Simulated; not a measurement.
# Nb2Te8, r2SCAN: a self-consistent calculation at fixed positions

Program: an electronic-structure code (development build), plane waves with its own PAW datasets. The cell is a slab in vacuum. It was generated, and needn't be a real material.

## Input

Lengths are in Å, energies in eV and positions fractional. Keys for the starting density, mixing and convergence are left out.

```yaml
crystal:
  lattice:
    - [9.476154, 0.0, 0.0]
    - [-0.012886, -7.005067, 0.0]
    - [0.0, 0.0, 13.571631]
  atoms:
    - { symbol: Nb, position: [0.75463, 0.243701, 0.176563] }
    - { symbol: Nb, position: [0.754464, 0.75124, 0.174173] }
    - { symbol: Te, position: [0.8162, 0.010248, 0.289504] }
    - { symbol: Te, position: [0.576701, 0.998854, 0.22265] }
    - { symbol: Te, position: [0.677583, 0.99772, 0.061] }
    - { symbol: Te, position: [0.912711, 0.996028, 0.118867] }
    - { symbol: Te, position: [0.908264, 0.500606, 0.221966] }
    - { symbol: Te, position: [0.822793, 0.490834, 0.057587] }
    - { symbol: Te, position: [0.587728, 0.498311, 0.126495] }
    - { symbol: Te, position: [0.669893, 0.50814, 0.287435] }
kpoints:
  mp_grid: { grid: [2, 3, 1], shift: [0.0, 0.5, 0.0] }
magnetization:
  spin_polarized: false
scf:
  occupations: { method: fermi_dirac }
  lower_state_search: "off"
hamiltonian:
  pseudopotentials: { kind: paw }
  xc: r2scan
basis:
  ecutwfc: 500
```

## Result

- Free energy: -65057.9776 eV per cell, -6505.7978 eV per atom (its zero depends on the PAW datasets)
- Energy extrapolated to zero smearing: -65057.7783 eV per cell
- Valence electrons: 154
- k-points at the start of the run: 4
- Spin: not polarised

Electrons near each atom are the smooth valence density's integral over a sphere (radii in Å: Nb 1.40, Te 1.40). The spheres may overlap, only waves up to 11 Å⁻¹ are summed, and the values aren't ionic charges.

| Atom | Electrons |
|---|---|
| Nb 1 | 13.26 |
| Nb 2 | 13.20 |
| Te 3 | 14.87 |
| Te 4 | 14.80 |
| Te 5 | 14.94 |
| Te 6 | 14.91 |
| Te 7 | 14.97 |
| Te 8 | 14.86 |
| Te 9 | 14.91 |
| Te 10 | 14.90 |

Long-wave Fourier components of the smooth valence density, as its integral over the cell times exp(-iG·r), in electrons:

| h k l | d, Å | Re | Im |
|---|---|---|---|
| 0 0 1 | 13.572 | 60.4 | -116 |
| 1 0 0 | 9.476 | -1.17 | 109 |
| 1 0 1 | 7.770 | 81.7 | 43.9 |
| 1 0 -1 | 7.770 | -79.7 | 40.3 |
| 0 1 0 | 7.005 | 0.68 | -0.44 |
| 0 0 2 | 6.786 | -43.4 | -62.2 |
| 0 1 1 | 6.225 | 0.23 | -0.44 |
| 0 1 -1 | 6.225 | 0.57 | 0.08 |
| 1 -1 0 | 5.638 | -0.72 | 0.76 |
| 1 1 0 | 5.628 | 0.33 | -0.74 |
| 1 0 2 | 5.517 | 43.4 | -29.0 |
| 1 0 -2 | 5.517 | -38.1 | -27.8 |
| 1 -1 1 | 5.207 | -1.20 | -0.28 |
| 1 -1 -1 | 5.207 | -2.07 | -0.05 |

This state isn't known to be the ground state.
